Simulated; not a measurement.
# Cr2N2, a composed functional +U: a self-consistent calculation at fixed positions

Program: an electronic-structure code (development build), plane waves with its own PAW datasets. The cell is disordered. It was generated, and needn't be a real material.

## Input

Lengths are in Å, energies in eV and positions fractional. Keys for the starting density, mixing and convergence are left out.

```yaml
crystal:
  lattice:
    - [3.206313, 0.170897, -0.504226]
    - [0.353875, 3.317421, 0.239238]
    - [-0.525653, 0.783836, 3.770543]
  atoms:
    - { symbol: Cr, position: [0.9787, 0.740972, 0.040204] }
    - { symbol: Cr, position: [0.257099, 0.040634, 0.536547] }
    - { symbol: "N", position: [0.621196, 0.417743, 0.747718] }
    - { symbol: "N", position: [0.626075, 0.419445, 0.325569] }
kpoints:
  mp_grid: { grid: [6, 6, 5], shift: [0.5, 0.5, 0.0] }
magnetization:
  spin_polarized: false
scf:
  occupations: { method: methfessel_paxton, width: 0.1806 }
  lower_state_search: "off"
hamiltonian:
  pseudopotentials: { kind: paw }
  xc: { exchange: { rpbe: 0.84, slater: 0.16 }, correlation: lda }
  hubbard:
    projectors: all-electron-ortho-atomic
    sites: [{ species: Cr, l: d, u_eff: 1.42 }]
basis:
  ecutwfc: 420
```

## Result

- Free energy: -7559.0213 eV per cell, -1889.7553 eV per atom (its zero depends on the PAW datasets)
- Energy extrapolated to zero smearing: -7559.0214 eV per cell
- Valence electrons: 38
- k-points at the start of the run: 90
- Spin: not polarised

Electrons near each atom are the smooth valence density's integral over a sphere (radii in Å: Cr 1.40, N 1.02). The spheres may overlap, only waves up to 11 Å⁻¹ are summed, and the values aren't ionic charges.

| Atom | Electrons |
|---|---|
| Cr 1 | 14.01 |
| Cr 2 | 14.11 |
| N 3 | 4.94 |
| N 4 | 4.97 |

Eigenvalues of the Hubbard occupation matrices (for one spin):

- Cr 1 3d: 0.38 0.47 0.50 0.52 0.64
- Cr 2 3d: 0.34 0.50 0.53 0.56 0.58

Long-wave Fourier components of the smooth valence density, as its integral over the cell times exp(-iG·r), in electrons:

| h k l | d, Å | Re | Im |
|---|---|---|---|
| 0 0 1 | 3.555 | -1.75 | 0.17 |
| 0 1 0 | 3.146 | 2.84 | 3.87 |
| 1 0 0 | 3.042 | 4.22 | -3.54 |
| 0 1 1 | 2.831 | -4.83 | 13.5 |
| 1 0 -1 | 2.804 | 7.82 | 11.5 |
| 1 1 0 | 2.494 | 1.38 | -1.23 |
| 1 -1 -1 | 2.126 | -1.23 | 0.57 |
| 1 1 -1 | 2.062 | -3.35 | 13.0 |
| 0 1 -1 | 2.061 | -8.16 | 7.35 |
| 1 1 1 | 2.022 | 2.88 | 12.9 |
| 1 0 1 | 2.011 | 8.97 | 4.70 |
| 1 -1 0 | 1.971 | 2.98 | -16.8 |
| 1 0 -2 | 1.812 | 10.1 | -2.91 |
| 0 1 2 | 1.806 | 10.1 | 1.57 |

This state isn't known to be the ground state.
